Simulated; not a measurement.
# S4Al2Cu2, PBE0: a self-consistent calculation at fixed positions

Program: an electronic-structure code (development build), plane waves with its own PAW datasets. The cell is strained, with displaced atoms. It was generated, and needn't be a real material.

## Input

Lengths are in Å, energies in eV and positions fractional. Keys for the starting density, mixing and convergence are left out.

```yaml
crystal:
  lattice:
    - [0.01769, 5.292163, -0.094818]
    - [5.090785, 0.01769, 0.042718]
    - [2.51234, 2.747925, -5.087209]
  atoms:
    - { symbol: S, position: [0.375654, 0.390726, 0.744393] }
    - { symbol: S, position: [0.618202, 0.111716, 0.243229] }
    - { symbol: S, position: [0.891942, 0.852585, 0.735143] }
    - { symbol: S, position: [0.147477, 0.617428, 0.257825] }
    - { symbol: Al, position: [0.511556, 0.501607, 0.991796] }
    - { symbol: Al, position: [0.25237, 0.753762, 0.488056] }
    - { symbol: Cu, position: [0.993972, 0.004536, 0.000853] }
    - { symbol: Cu, position: [0.75171, 0.25761, 0.510273] }
kpoints:
  mp_grid: { grid: [2, 2, 2], shift: [0, 0, 0] }
magnetization:
  spin_polarized: false
scf:
  occupations: { method: fermi_dirac }
hamiltonian:
  pseudopotentials: { kind: paw }
  xc: pbe0
basis:
  ecutwfc: 420
```

## Result

The hybrid ran on the mesh above. Its free energy and density were then corrected to a 4×4×4 mesh, by adding the change that a PBE run showed between the two meshes.

- Free energy: -17942.4484 eV per cell, -2242.8061 eV per atom (its zero depends on the PAW datasets)
- Valence electrons: 68
- k-points at the start of the run: 8
- Spin: not polarised

Electrons near each atom are the smooth valence density's integral over a sphere (radii in Å: S 1.32, Al 1.40, Cu 1.40). The spheres may overlap, only waves up to 11 Å⁻¹ are summed, and the values aren't ionic charges.

| Atom | Electrons |
|---|---|
| S 1 | 5.70 |
| S 2 | 5.74 |
| S 3 | 5.73 |
| S 4 | 5.73 |
| Al 5 | 2.73 |
| Al 6 | 3.11 |
| Cu 7 | 18.90 |
| Cu 8 | 18.87 |

Long-wave Fourier components of the smooth valence density, as the integral over the cell of the density times exp(-iG·r), in electrons:

| h k l | d, Å | Re | Im |
|---|---|---|---|
| 0 0 1 | 5.058 | -0.60 | 0.96 |
| 1 0 1 | 4.759 | 13.4 | -13.8 |
| 1 0 0 | 4.619 | 15.3 | 15.3 |
| 0 1 0 | 4.578 | 14.0 | -15.0 |
| 0 1 1 | 4.516 | 16.9 | 13.3 |
| 1 1 1 | 3.681 | 0.05 | 1.82 |
| 1 -1 0 | 3.655 | -0.12 | 0.66 |
| 1 -1 1 | 3.016 | 31.0 | 11.3 |
| 1 1 2 | 2.995 | 30.5 | -13.2 |
| 1 1 0 | 2.958 | 30.0 | 9.67 |
| 1 -1 -1 | 2.911 | 28.3 | -7.51 |
| 1 0 2 | 2.892 | 16.8 | 14.9 |
| 0 1 -1 | 2.833 | 14.1 | 13.8 |
| 1 0 -1 | 2.798 | 14.5 | -13.6 |

This state isn't known to be the ground state.
